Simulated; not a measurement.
# CsO2Cu3, r2SCAN0: a self-consistent calculation at fixed positions

Program: an electronic-structure code (development build), plane waves with its own PAW datasets. The cell matches entry 1534985 of the Crystallography Open Database, at 0.980 times its volume per atom.

## Input

Lengths are in Å, energies in eV and positions fractional. Keys for the starting density, mixing and convergence are left out.

```yaml
crystal:
  lattice:
    - [5.21481643, 0.0, 0.0]
    - [-2.60740822, 4.51616016, 0.0]
    - [0.0, 0.0, 5.40552972]
  atoms:
    - { symbol: Cs, position: [0.0, 0.0, 0.5], spin: 0.0 }
    - { symbol: O, position: [0.3333, 0.6667, 0.19], spin: 0.0 }
    - { symbol: O, position: [0.6667, 0.3333, 0.81], spin: 0.0 }
    - { symbol: Cu, position: [0.5, 0.5, 0.0], spin: 1.0 }
    - { symbol: Cu, position: [0.5, 0.0, 0.0], spin: 1.0 }
    - { symbol: Cu, position: [0.0, 0.5, 0.0], spin: 1.0 }
kpoints:
  mp_grid: { grid: [2, 2, 2], shift: [0, 0, 0] }
magnetization:
  spin_polarized: true
scf:
  occupations: { method: fermi_dirac, width: 0.0712 }
hamiltonian:
  pseudopotentials: { kind: paw }
  xc: r2scan0
basis:
  ecutwfc: 500
```

## Result

The hybrid ran on the mesh above. Its free energy and density were then corrected to a 4×4×4 mesh, by adding the change that an r2SCAN run showed between the two meshes.

- Free energy: -26709.6159 eV per cell, -4451.6026 eV per atom (its zero depends on the PAW datasets)
- Valence electrons: 78
- k-points at the start of the run: 6
- Spin: collinear, with every site's spin moment under 0.01 μB

Electrons near each atom are the smooth valence density's integral over a sphere (radii in Å: Cs 1.40, O 0.95, Cu 1.40). The spheres may overlap, only waves up to 11 Å⁻¹ are summed, and the values aren't ionic charges.

| Atom | Electrons |
|---|---|
| Cs 1 | 6.67 |
| O 2 | 5.77 |
| O 3 | 5.77 |
| Cu 4 | 19.28 |
| Cu 5 | 19.28 |
| Cu 6 | 19.28 |

Long-wave Fourier components of the smooth valence density, as its integral over the cell times exp(-iG·r), in electrons:

| h k l | d, Å | Re | Im |
|---|---|---|---|
| 0 0 1 | 5.405 | 49.8 | 0.00 |
| 1 -1 0 | 4.516 | -16.8 | 0.00 |
| 0 1 0 | 4.516 | -16.8 | 0.00 |
| 1 0 0 | 4.516 | -16.8 | 0.00 |
| 1 -1 1 | 3.466 | -13.1 | 0.00 |
| 1 -1 -1 | 3.466 | -28.9 | 0.00 |
| 0 1 1 | 3.466 | -13.1 | 0.00 |
| 0 1 -1 | 3.466 | -28.9 | 0.00 |
| 1 0 1 | 3.466 | -28.9 | 0.00 |
| 1 0 -1 | 3.466 | -13.1 | 0.00 |
| 0 0 2 | 2.703 | 37.9 | 0.00 |
| 1 -2 0 | 2.607 | -3.47 | 0.00 |
| 2 -1 0 | 2.607 | -3.47 | 0.00 |
| 1 1 0 | 2.607 | -3.47 | 0.00 |

This state isn't known to be the ground state.
